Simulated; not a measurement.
# TlScS2, a composed functional: a self-consistent calculation at fixed positions

Program: an electronic-structure code (development build), plane waves with its own PAW datasets. The cell is a known structure type with other elements put in, at an estimated volume. It was generated, and needn't be a real material.

## Input

Lengths are in Å, energies in eV and positions fractional. Keys for the starting density, mixing and convergence are left out.

```yaml
crystal:
  lattice:
    - [3.663334, 0.0, 0.0]
    - [-1.831667, 3.172543, 0.0]
    - [0.0, -2.115026, 6.959882]
  atoms:
    - { symbol: Tl, position: [0.0, 0.0, 0.0] }
    - { symbol: Sc, position: [0.5, 0.0, 0.5] }
    - { symbol: S, position: [0.23113, 0.46226, 0.69339] }
    - { symbol: S, position: [0.76887, 0.53774, 0.30661] }
kpoints:
  mp_grid: { grid: [6, 6, 3], shift: [0.0, 0.5, 0.0] }
magnetization:
  spin_polarized: false
scf:
  occupations: { method: fermi_dirac }
  lower_state_search: "off"
hamiltonian:
  pseudopotentials: { kind: paw }
  xc: { exchange: { rpbe: 0.85, pbe: 0.15 }, correlation: vwn5 }
basis:
  ecutwfc: 420
```

## Result

- Free energy: -15564.1283 eV per cell, -3891.0321 eV per atom (its zero depends on the PAW datasets)
- Energy extrapolated to zero smearing: -15564.1280 eV per cell
- Valence electrons: 36
- k-points at the start of the run: 33
- Spin: not polarised

Electrons near each atom are the smooth valence density's integral over a sphere (radii in Å: Tl 1.40, Sc 1.40, S 1.32). The spheres may overlap, only waves up to 11 Å⁻¹ are summed, and the values aren't ionic charges.

| Atom | Electrons |
|---|---|
| Tl 1 | 11.28 |
| Sc 2 | 9.78 |
| S 3 | 5.56 |
| S 4 | 5.56 |

Long-wave Fourier components of the smooth valence density, as its integral over the cell times exp(-iG·r), in electrons:

| h k l | d, Å | Re | Im |
|---|---|---|---|
| 0 0 1 | 6.960 | -1.99 | 0.00 |
| 0 0 2 | 3.480 | 9.94 | 0.00 |
| 0 1 -1 | 3.136 | 1.45 | 0.00 |
| 1 0 0 | 3.136 | 1.45 | 0.00 |
| 1 -1 0 | 3.136 | 1.45 | 0.00 |
| 0 1 0 | 3.035 | 8.00 | 0.00 |
| 1 0 -1 | 3.035 | 8.00 | 0.00 |
| 1 -1 1 | 3.035 | 8.00 | 0.00 |
| 0 1 -2 | 2.711 | 16.0 | 0.00 |
| 1 0 1 | 2.711 | 16.0 | 0.00 |
| 1 -1 -1 | 2.711 | 16.0 | 0.00 |
| 0 1 1 | 2.526 | 2.42 | 0.00 |
| 1 0 -2 | 2.526 | 2.42 | 0.00 |
| 1 -1 2 | 2.526 | 2.42 | 0.00 |

This state isn't known to be the ground state.
